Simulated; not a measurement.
# LiCs2F6Ga, r2SCAN: a self-consistent calculation at fixed positions

Program: an electronic-structure code (development build), plane waves with its own PAW datasets. The cell is strained, with displaced atoms. It was generated, and needn't be a real material.

## Input

Lengths are in Å, energies in eV and positions fractional. Keys for the starting density, mixing and convergence are left out.

```yaml
crystal:
  lattice:
    - [3.126713, 5.375314, -0.064282]
    - [-3.071102, 5.343207, 0.080555]
    - [-0.117881, 0.007646, 4.946526]
  atoms:
    - { symbol: Li, position: [0.999475, 0.996698, 0.50181] }
    - { symbol: Cs, position: [0.346259, 0.333151, 0.256066] }
    - { symbol: Cs, position: [0.672273, 0.656739, 0.751199] }
    - { symbol: F, position: [0.133166, 0.123238, 0.788183] }
    - { symbol: F, position: [0.715281, 0.146271, 0.750705] }
    - { symbol: F, position: [0.140907, 0.715883, 0.767599] }
    - { symbol: F, position: [0.267893, 0.855445, 0.238537] }
    - { symbol: F, position: [0.858881, 0.876513, 0.22567] }
    - { symbol: F, position: [0.871598, 0.256186, 0.231383] }
    - { symbol: Ga, position: [0.973045, 0.997668, 0.981385] }
kpoints:
  mp_grid: { grid: [4, 4, 4], shift: [0.0, 0.0, 0.5] }
magnetization:
  spin_polarized: false
scf:
  occupations: { method: methfessel_paxton, width: 0.0349 }
  lower_state_search: "off"
hamiltonian:
  pseudopotentials: { kind: paw }
  xc: r2scan
basis:
  ecutwfc: 500
```

## Result

- Free energy: -20238.4871 eV per cell, -2023.8487 eV per atom (its zero depends on the PAW datasets)
- Energy extrapolated to zero smearing: -20238.4871 eV per cell
- Valence electrons: 76
- k-points at the start of the run: 32
- Spin: not polarised

Electrons near each atom are the smooth valence density's integral over a sphere (radii in Å: Li 1.40, Cs 1.40, F 0.96, Ga 1.40). The spheres may overlap, only waves up to 11 Å⁻¹ are summed, and the values aren't ionic charges.

| Atom | Electrons |
|---|---|
| Li 1 | 4.09 |
| Cs 2 | 6.69 |
| Cs 3 | 6.69 |
| F 4 | 6.80 |
| F 5 | 6.81 |
| F 6 | 6.77 |
| F 7 | 6.76 |
| F 8 | 6.83 |
| F 9 | 6.78 |
| Ga 10 | 14.17 |

Long-wave Fourier components of the smooth valence density, as the integral over the cell of the density times exp(-iG·r), in electrons:

| h k l | d, Å | Re | Im |
|---|---|---|---|
| 1 0 0 | 5.386 | 22.2 | 1.90 |
| 1 1 0 | 5.359 | 24.6 | 2.96 |
| 0 1 0 | 5.338 | 22.9 | -0.16 |
| 0 0 1 | 4.942 | 12.8 | 1.12 |
| 1 0 -1 | 3.715 | 11.4 | 0.25 |
| 0 1 1 | 3.706 | 8.28 | -0.06 |
| 1 1 1 | 3.639 | 9.70 | 1.12 |
| 1 1 -1 | 3.627 | 7.48 | 0.39 |
| 1 0 1 | 3.572 | 8.81 | 1.75 |
| 0 1 -1 | 3.552 | 10.3 | 0.39 |
| 2 1 0 | 3.109 | 9.68 | 1.34 |
| 1 -1 0 | 3.096 | 9.22 | 1.67 |
| 1 2 0 | 3.081 | 10.6 | 0.88 |
| 2 0 0 | 2.693 | -5.00 | 2.08 |

This state isn't known to be the ground state.
